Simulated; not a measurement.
# Os4Te8, PBE: a self-consistent calculation at fixed positions

Program: an electronic-structure code (development build), plane waves with its own PAW datasets. The cell is a slab in vacuum. It was generated, and needn't be a real material.

## Input

Lengths are in Å, energies in eV and positions fractional. Keys for the starting density, mixing and convergence are left out.

```yaml
crystal:
  lattice:
    - [8.81391, 0.0, 0.0]
    - [-4.292814, -7.678853, 0.0]
    - [0.0, 0.0, 12.321879]
  atoms:
    - { symbol: Os, position: [0.166723, 0.837103, 0.150333] }
    - { symbol: Os, position: [0.672256, 0.335719, 0.149363] }
    - { symbol: Os, position: [0.667081, 0.83067, 0.146018] }
    - { symbol: Os, position: [0.169366, 0.334723, 0.149907] }
    - { symbol: Te, position: [0.686637, 0.08647, 0.262634] }
    - { symbol: Te, position: [0.411642, 0.590014, 0.257016] }
    - { symbol: Te, position: [0.998485, 0.495885, 0.105165] }
    - { symbol: Te, position: [0.912989, 0.81738, 0.261042] }
    - { symbol: Te, position: [0.65133, 0.575284, 0.030194] }
    - { symbol: Te, position: [0.926521, 0.087022, 0.04001] }
    - { symbol: Te, position: [0.335344, 0.171905, 0.200036] }
    - { symbol: Te, position: [0.423933, 0.845728, 0.032862] }
kpoints:
  mp_grid: { grid: [3, 3, 1], shift: [0.5, 0.0, 0.0] }
magnetization:
  spin_polarized: false
scf:
  occupations: { method: fermi_dirac }
  lower_state_search: "off"
hamiltonian:
  pseudopotentials: { kind: paw }
  xc: pbe
basis:
  ecutwfc: 420
```

## Result

- Free energy: -101367.5094 eV per cell, -8447.2924 eV per atom (its zero depends on the PAW datasets)
- Energy extrapolated to zero smearing: -101367.2187 eV per cell
- Valence electrons: 192
- k-points at the start of the run: 5
- Spin: not polarised

Electrons near each atom are the smooth valence density's integral over a sphere (radii in Å: Os 1.40, Te 1.40). The spheres may overlap, only waves up to 11 Å⁻¹ are summed, and the values aren't ionic charges.

| Atom | Electrons |
|---|---|
| Os 1 | 14.70 |
| Os 2 | 14.70 |
| Os 3 | 15.04 |
| Os 4 | 14.82 |
| Te 5 | 14.08 |
| Te 6 | 14.11 |
| Te 7 | 14.20 |
| Te 8 | 14.11 |
| Te 9 | 14.08 |
| Te 10 | 14.10 |
| Te 11 | 14.19 |
| Te 12 | 14.08 |

Long-wave Fourier components of the smooth valence density, as its integral over the cell times exp(-iG·r), in electrons:

| h k l | d, Å | Re | Im |
|---|---|---|---|
| 0 0 1 | 12.322 | 95.6 | -130 |
| 1 0 0 | 7.693 | -6.53 | 12.6 |
| 0 1 0 | 7.679 | 5.92 | 11.5 |
| 1 -1 0 | 7.595 | 7.73 | 13.4 |
| 1 0 1 | 6.526 | 4.52 | 10.6 |
| 1 0 -1 | 6.526 | -2.80 | 2.30 |
| 0 1 1 | 6.517 | 0.05 | 0.45 |
| 0 1 -1 | 6.517 | -5.48 | 11.5 |
| 1 -1 1 | 6.466 | 3.19 | 1.05 |
| 1 -1 -1 | 6.466 | -5.61 | 13.9 |
| 0 0 2 | 6.161 | -27.6 | -86.3 |
| 1 0 2 | 4.809 | 1.55 | 0.19 |
| 1 0 -2 | 4.809 | 9.37 | 14.1 |
| 0 1 2 | 4.805 | -11.9 | 13.1 |

This state isn't known to be the ground state.
